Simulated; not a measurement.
# Tb2Ge2S8K2, PBE: a self-consistent calculation at fixed positions

Program: an electronic-structure code (development build), plane waves with its own PAW datasets. The cell is strained, with displaced atoms. It was generated, and needn't be a real material.

## Input

Lengths are in Å, energies in eV and positions fractional. Keys for the starting density, mixing and convergence are left out.

```yaml
crystal:
  lattice:
    - [6.496719, 0.055153, 0.028318]
    - [0.056636, 6.60027, 0.03782]
    - [-2.638206, 0.023976, 8.140327]
  atoms:
    - { symbol: Tb, position: [0.259077, 0.175616, 0.551506] }
    - { symbol: Tb, position: [0.774092, 0.626353, 0.461925] }
    - { symbol: Ge, position: [0.191731, 0.586247, 0.322721] }
    - { symbol: Ge, position: [0.753372, 0.079696, 0.66074] }
    - { symbol: S, position: [0.046262, 0.8724, 0.312498] }
    - { symbol: S, position: [0.986935, 0.327978, 0.711854] }
    - { symbol: S, position: [0.072166, 0.87899, 0.735729] }
    - { symbol: S, position: [0.967872, 0.350745, 0.269377] }
    - { symbol: S, position: [0.612493, 0.12793, 0.849797] }
    - { symbol: S, position: [0.385344, 0.584586, 0.174486] }
    - { symbol: S, position: [0.550602, 0.066654, 0.43851] }
    - { symbol: S, position: [0.449712, 0.546209, 0.589003] }
    - { symbol: K, position: [0.285797, 0.109998, 0.071205] }
    - { symbol: K, position: [0.760872, 0.636104, 0.936156] }
kpoints:
  mp_grid: { grid: [3, 3, 3], shift: [0.5, 0.5, 0.5] }
magnetization:
  spin_polarized: false
scf:
  occupations: { method: fermi_dirac }
  lower_state_search: "off"
hamiltonian:
  pseudopotentials: { kind: paw }
  xc: pbe
basis:
  ecutwfc: 420
```

## Result

- Free energy: -38773.1411 eV per cell, -2769.5101 eV per atom (its zero depends on the PAW datasets)
- Energy extrapolated to zero smearing: -38772.3057 eV per cell
- Valence electrons: 132
- k-points at the start of the run: 14
- Spin: not polarised

Electrons near each atom are the smooth valence density's integral over a sphere (radii in Å: Tb 1.40, Ge 1.40, S 1.32, K 1.40). The spheres may overlap, only waves up to 11 Å⁻¹ are summed, and the values aren't ionic charges.

| Atom | Electrons |
|---|---|
| Tb 1 | 16.94 |
| Tb 2 | 16.75 |
| Ge 3 | 13.86 |
| Ge 4 | 13.85 |
| S 5 | 5.49 |
| S 6 | 5.41 |
| S 7 | 5.25 |
| S 8 | 5.48 |
| S 9 | 5.43 |
| S 10 | 5.52 |
| S 11 | 5.72 |
| S 12 | 5.36 |
| K 13 | 7.83 |
| K 14 | 7.83 |

Long-wave Fourier components of the smooth valence density, as its integral over the cell times exp(-iG·r), in electrons:

| h k l | d, Å | Re | Im |
|---|---|---|---|
| 0 0 1 | 8.151 | -39.8 | 1.15 |
| 0 1 0 | 6.599 | -2.31 | -4.79 |
| 1 0 0 | 6.188 | 7.22 | -1.56 |
| 1 0 -1 | 5.862 | 16.4 | 3.51 |
| 0 1 1 | 5.158 | 19.8 | 25.1 |
| 0 1 -1 | 5.101 | -14.2 | -18.7 |
| 1 1 0 | 4.559 | -18.9 | 2.38 |
| 1 -1 0 | 4.470 | 9.20 | -8.22 |
| 1 1 -1 | 4.406 | 10.4 | -4.95 |
| 1 -1 -1 | 4.360 | -6.47 | -4.53 |
| 1 0 1 | 4.334 | -22.3 | -4.38 |
| 0 0 2 | 4.076 | 7.50 | -2.66 |
| 1 0 -2 | 4.010 | -4.61 | -1.62 |
| 1 1 1 | 3.656 | 10.1 | -1.05 |

This state isn't known to be the ground state.
